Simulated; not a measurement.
# Sm2As2, revPBE: a self-consistent calculation at fixed positions

Program: an electronic-structure code (development build), plane waves with its own PAW datasets. The cell is a slab in vacuum. It was generated, and needn't be a real material.

## Input

Lengths are in Å, energies in eV and positions fractional. Keys for the starting density, mixing and convergence are left out.

```yaml
crystal:
  lattice:
    - [4.282559, 0.0, 0.0]
    - [2.308403, -3.774827, 0.0]
    - [0.0, 0.0, 20.677163]
  atoms:
    - { symbol: Sm, position: [0.146914, 0.048062, 0.038147] }
    - { symbol: Sm, position: [0.38609, 0.367859, 0.211579] }
    - { symbol: As, position: [0.768261, 0.701401, 0.114462] }
    - { symbol: As, position: [0.10145, 0.015792, 0.289915] }
kpoints:
  mp_grid: { grid: [5, 5, 1], shift: [0.0, 0.5, 0.0] }
magnetization:
  spin_polarized: false
scf:
  occupations: { method: fermi_dirac, width: 0.0146 }
  lower_state_search: "off"
hamiltonian:
  pseudopotentials: { kind: paw }
  xc: revpbe
basis:
  ecutwfc: 420
```

## Result

- Free energy: -26217.1043 eV per cell, -6554.2761 eV per atom (its zero depends on the PAW datasets)
- Energy extrapolated to zero smearing: -26217.0908 eV per cell
- Valence electrons: 62
- k-points at the start of the run: 13
- Spin: not polarised

Electrons near each atom are the smooth valence density's integral over a sphere (radii in Å: Sm 1.40, As 1.40). The spheres may overlap, only waves up to 11 Å⁻¹ are summed, and the values aren't ionic charges.

| Atom | Electrons |
|---|---|
| Sm 1 | 13.68 |
| Sm 2 | 13.61 |
| As 3 | 14.13 |
| As 4 | 13.83 |

Long-wave Fourier components of the smooth valence density, as its integral over the cell times exp(-iG·r), in electrons:

| h k l | d, Å | Re | Im |
|---|---|---|---|
| 0 0 1 | 20.677 | 26.4 | -43.2 |
| 0 0 2 | 10.339 | -10.8 | -21.3 |
| 0 0 3 | 6.892 | 2.95 | -0.38 |
| 0 0 4 | 5.169 | 8.60 | -14.4 |
| 0 0 5 | 4.135 | -7.80 | -13.0 |
| 1 1 0 | 3.795 | 0.90 | -9.34 |
| 0 1 0 | 3.775 | 10.9 | -0.86 |
| 1 1 1 | 3.733 | -8.32 | -8.59 |
| 1 1 -1 | 3.733 | -5.94 | -4.90 |
| 0 1 1 | 3.713 | 0.50 | -0.61 |
| 0 1 -1 | 3.713 | 4.51 | 8.08 |
| 1 0 0 | 3.654 | 8.87 | -10.2 |
| 1 0 1 | 3.598 | -4.62 | -2.98 |
| 1 0 -1 | 3.598 | 10.3 | 4.39 |

This state isn't known to be the ground state.
